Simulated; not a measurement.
# SO4ZnGe6Ta3, a composed functional: a self-consistent calculation at fixed positions

Program: an electronic-structure code (development build), plane waves with its own PAW datasets. The cell is a stack of two films. It was generated, and needn't be a real material.

## Input

Lengths are in Å, energies in eV and positions fractional. Keys for the starting density, mixing and convergence are left out.

```yaml
crystal:
  lattice:
    - [4.996519, -0.006742, -0.021761]
    - [2.504097, -4.340249, 0.018543]
    - [-0.048194, -0.075246, 10.97948]
  atoms:
    - { symbol: S, position: [0.610516, 0.710861, 0.175829] }
    - { symbol: O, position: [0.447797, 0.570972, 0.115916] }
    - { symbol: O, position: [0.457158, 0.04516, 0.120334] }
    - { symbol: O, position: [0.914074, 0.545753, 0.125349] }
    - { symbol: O, position: [0.585682, 0.744205, 0.316609] }
    - { symbol: Zn, position: [0.284498, 0.384838, 0.063031] }
    - { symbol: Ge, position: [0.591846, 0.253071, 0.896865] }
    - { symbol: Ge, position: [0.757688, 0.946103, 0.495334] }
    - { symbol: Ge, position: [0.602117, 0.750965, 0.698638] }
    - { symbol: Ge, position: [0.300483, 0.922012, 0.893386] }
    - { symbol: Ge, position: [0.104657, 0.283651, 0.497879] }
    - { symbol: Ge, position: [0.306243, 0.414352, 0.684057] }
    - { symbol: Ta, position: [0.916461, 0.622196, 0.907179] }
    - { symbol: Ta, position: [0.441242, 0.562975, 0.502039] }
    - { symbol: Ta, position: [0.945307, 0.089687, 0.702233] }
kpoints:
  mp_grid: { grid: [4, 4, 2], shift: [0.0, 0.5, 0.0] }
magnetization:
  spin_polarized: false
scf:
  occupations: { method: fermi_dirac }
  lower_state_search: "off"
hamiltonian:
  pseudopotentials: { kind: paw }
  xc: { exchange: { pbe: 0.64, rpw86: 0.36 }, correlation: lyp }
basis:
  ecutwfc: 420
```

## Result

- Free energy: -62180.8589 eV per cell, -4145.3906 eV per atom (its zero depends on the PAW datasets)
- Energy extrapolated to zero smearing: -62180.7513 eV per cell
- Valence electrons: 165
- k-points at the start of the run: 16
- Spin: not polarised

Electrons near each atom are the smooth valence density's integral over a sphere (radii in Å: S 1.32, O 0.95, Zn 1.40, Ge 1.40, Ta 1.40). The spheres may overlap, only waves up to 11 Å⁻¹ are summed, and the values aren't ionic charges.

| Atom | Electrons |
|---|---|
| S 1 | 9.66 |
| O 2 | 6.17 |
| O 3 | 6.09 |
| O 4 | 6.14 |
| O 5 | 5.81 |
| Zn 6 | 14.45 |
| Ge 7 | 13.29 |
| Ge 8 | 13.03 |
| Ge 9 | 13.29 |
| Ge 10 | 13.18 |
| Ge 11 | 13.06 |
| Ge 12 | 13.44 |
| Ta 13 | 11.30 |
| Ta 14 | 11.27 |
| Ta 15 | 11.27 |

Long-wave Fourier components of the smooth valence density, as its integral over the cell times exp(-iG·r), in electrons:

| h k l | d, Å | Re | Im |
|---|---|---|---|
| 0 0 1 | 10.978 | 2.52 | 33.0 |
| 0 0 2 | 5.489 | 20.4 | -11.5 |
| 0 1 0 | 4.337 | -11.7 | 1.45 |
| 1 1 0 | 4.335 | -17.4 | 2.84 |
| 1 0 0 | 4.324 | -23.6 | -4.77 |
| 0 1 1 | 4.052 | -0.62 | 6.70 |
| 1 0 -1 | 4.043 | -10.5 | -11.5 |
| 1 1 -1 | 4.033 | -0.04 | -6.46 |
| 1 1 1 | 4.031 | -8.64 | 12.6 |
| 0 1 -1 | 4.015 | -12.0 | -7.71 |
| 1 0 1 | 4.004 | -6.97 | -6.50 |
| 0 0 3 | 3.659 | -18.5 | -5.36 |
| 0 1 2 | 3.426 | -6.16 | 3.15 |
| 1 0 -2 | 3.421 | 15.0 | -11.4 |

This state isn't known to be the ground state.
